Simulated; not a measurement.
# Mn2C2O6, a composed functional +U: a self-consistent calculation at fixed positions

Program: an electronic-structure code (development build), plane waves with its own PAW datasets. The cell is strained, with displaced atoms. It was generated, and needn't be a real material.

## Input

Lengths are in Å, energies in eV and positions fractional. Keys for the starting density, mixing and convergence are left out.

```yaml
crystal:
  lattice:
    - [4.640883, -0.010347, 0.055977]
    - [-2.329403, 4.047435, -0.054622]
    - [0.067123, -2.728434, 5.131091]
  atoms:
    - { symbol: Mn, position: [0.996534, 0.001062, 0.992436] }
    - { symbol: Mn, position: [0.497221, 0.995479, 0.50199] }
    - { symbol: C, position: [0.255994, 0.501285, 0.746222] }
    - { symbol: C, position: [0.750305, 0.516301, 0.248607] }
    - { symbol: O, position: [0.516698, 0.493994, 0.747624] }
    - { symbol: O, position: [0.264914, 0.776693, 0.753392] }
    - { symbol: O, position: [0.966615, 0.222968, 0.749078] }
    - { symbol: O, position: [0.470547, 0.499509, 0.248641] }
    - { symbol: O, position: [0.75223, 0.219313, 0.254765] }
    - { symbol: O, position: [0.006356, 0.752274, 0.241052] }
kpoints:
  mp_grid: { grid: [5, 5, 4], shift: [0.0, 0.0, 0.0] }
magnetization:
  spin_polarized: false
scf:
  occupations: { method: fermi_dirac }
  lower_state_search: "off"
hamiltonian:
  pseudopotentials: { kind: paw }
  xc: { exchange: b88, correlation: lda }
  hubbard:
    projectors: all-electron-ortho-atomic
    sites:
      - { species: C, l: p, u_eff: 7.22 }
      - { species: O, l: p, u_eff: 5.72 }
basis:
  ecutwfc: 420
```

## Result

- Free energy: -11806.7594 eV per cell, -1180.6759 eV per atom (its zero depends on the PAW datasets)
- Energy extrapolated to zero smearing: -11806.5265 eV per cell
- Valence electrons: 74
- k-points at the start of the run: 51
- Spin: not polarised

Electrons near each atom are the smooth valence density's integral over a sphere (radii in Å: Mn 1.40, C 1.06, O 0.95). The spheres may overlap, only waves up to 11 Å⁻¹ are summed, and the values aren't ionic charges.

| Atom | Electrons |
|---|---|
| Mn 1 | 14.30 |
| Mn 2 | 14.36 |
| C 3 | 6.10 |
| C 4 | 6.12 |
| O 5 | 6.15 |
| O 6 | 6.13 |
| O 7 | 6.01 |
| O 8 | 6.10 |
| O 9 | 5.92 |
| O 10 | 6.24 |

Eigenvalues of the Hubbard occupation matrices (for one spin):

- C 3 2p: 0.34 0.41 0.41
- C 4 2p: 0.34 0.40 0.42
- O 5 2p: 0.75 0.84 0.91
- O 6 2p: 0.74 0.84 0.92
- O 7 2p: 0.72 0.86 0.93
- O 8 2p: 0.74 0.84 0.92
- O 9 2p: 0.70 0.86 0.94
- O 10 2p: 0.77 0.81 0.91

Long-wave Fourier components of the smooth valence density, as its integral over the cell times exp(-iG·r), in electrons:

| h k l | d, Å | Re | Im |
|---|---|---|---|
| 0 0 1 | 5.112 | 0.14 | 0.77 |
| 0 1 -1 | 3.921 | -0.41 | -1.20 |
| 1 0 0 | 3.899 | -0.49 | 0.57 |
| 1 -1 0 | 3.873 | -0.08 | 1.38 |
| 1 -1 1 | 3.609 | 11.3 | -0.08 |
| 0 1 0 | 3.557 | 10.9 | 0.34 |
| 1 0 -1 | 3.538 | 11.1 | 0.58 |
| 0 1 -2 | 2.800 | 29.1 | -0.94 |
| 1 0 1 | 2.793 | 29.8 | -0.14 |
| 1 -1 -1 | 2.741 | 28.9 | -0.27 |
| 0 0 2 | 2.556 | -8.77 | 0.27 |
| 1 -1 2 | 2.474 | -0.42 | 0.23 |
| 0 1 1 | 2.428 | 0.40 | 1.18 |
| 1 0 -2 | 2.421 | 0.48 | -1.08 |

This state isn't known to be the ground state.
